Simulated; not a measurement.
# TbN, r2SCAN: a self-consistent calculation at fixed positions

Program: an electronic-structure code (development build), plane waves with its own PAW datasets. The cell is a known structure type with other elements put in, at an estimated volume. It was generated, and needn't be a real material.

## Input

Lengths are in Å, energies in eV and positions fractional. Keys for the starting density, mixing and convergence are left out.

```yaml
crystal:
  lattice:
    - [0.0, 2.455342, 2.455342]
    - [2.455342, 0.0, 2.455342]
    - [2.455342, 2.455342, 0.0]
  atoms:
    - { symbol: Tb, position: [0.0, 0.0, 0.0] }
    - { symbol: "N", position: [0.5, 0.5, 0.5] }
kpoints:
  mp_grid: { grid: [6, 6, 6], shift: [0.0, 0.0, 0.0] }
magnetization:
  spin_polarized: false
scf:
  occupations: { method: fermi_dirac }
  lower_state_search: standard
hamiltonian:
  pseudopotentials: { kind: paw }
  xc: r2scan
basis:
  ecutwfc: 500
```

## Result

- Free energy: -10339.5469 eV per cell, -5169.7734 eV per atom (its zero depends on the PAW datasets)
- Energy extrapolated to zero smearing: -10339.5407 eV per cell
- Valence electrons: 24
- k-points at the start of the run: 112 (the crystal's symmetry wasn't imposed)
- Spin: not polarised

Electrons near each atom are the smooth valence density's integral over a sphere (radii in Å: Tb 1.40, N 1.02). The spheres may overlap, only waves up to 11 Å⁻¹ are summed, and the values aren't ionic charges.

| Atom | Electrons |
|---|---|
| Tb 1 | 16.90 |
| N 2 | 4.85 |

Long-wave Fourier components of the smooth valence density, as its integral over the cell times exp(-iG·r), in electrons:

| h k l | d, Å | Re | Im |
|---|---|---|---|
| 0 0 1 | 2.835 | 7.70 | 0.00 |
| 0 1 0 | 2.835 | 7.70 | 0.00 |
| 1 0 0 | 2.835 | 7.70 | 0.00 |
| 1 1 1 | 2.835 | 7.70 | 0.00 |
| 0 1 1 | 2.455 | 12.6 | 0.00 |
| 1 0 1 | 2.455 | 12.6 | 0.00 |
| 1 1 0 | 2.455 | 12.6 | 0.00 |
| 1 2 1 | 1.736 | 7.59 | 0.00 |
| 2 1 1 | 1.736 | 7.58 | 0.00 |
| 0 1 -1 | 1.736 | 7.59 | 0.00 |
| 1 0 -1 | 1.736 | 7.58 | 0.00 |
| 1 1 2 | 1.736 | 7.58 | 0.00 |
| 1 -1 0 | 1.736 | 7.59 | 0.00 |
| 0 1 2 | 1.481 | 3.57 | 0.00 |

This state isn't known to be the ground state.
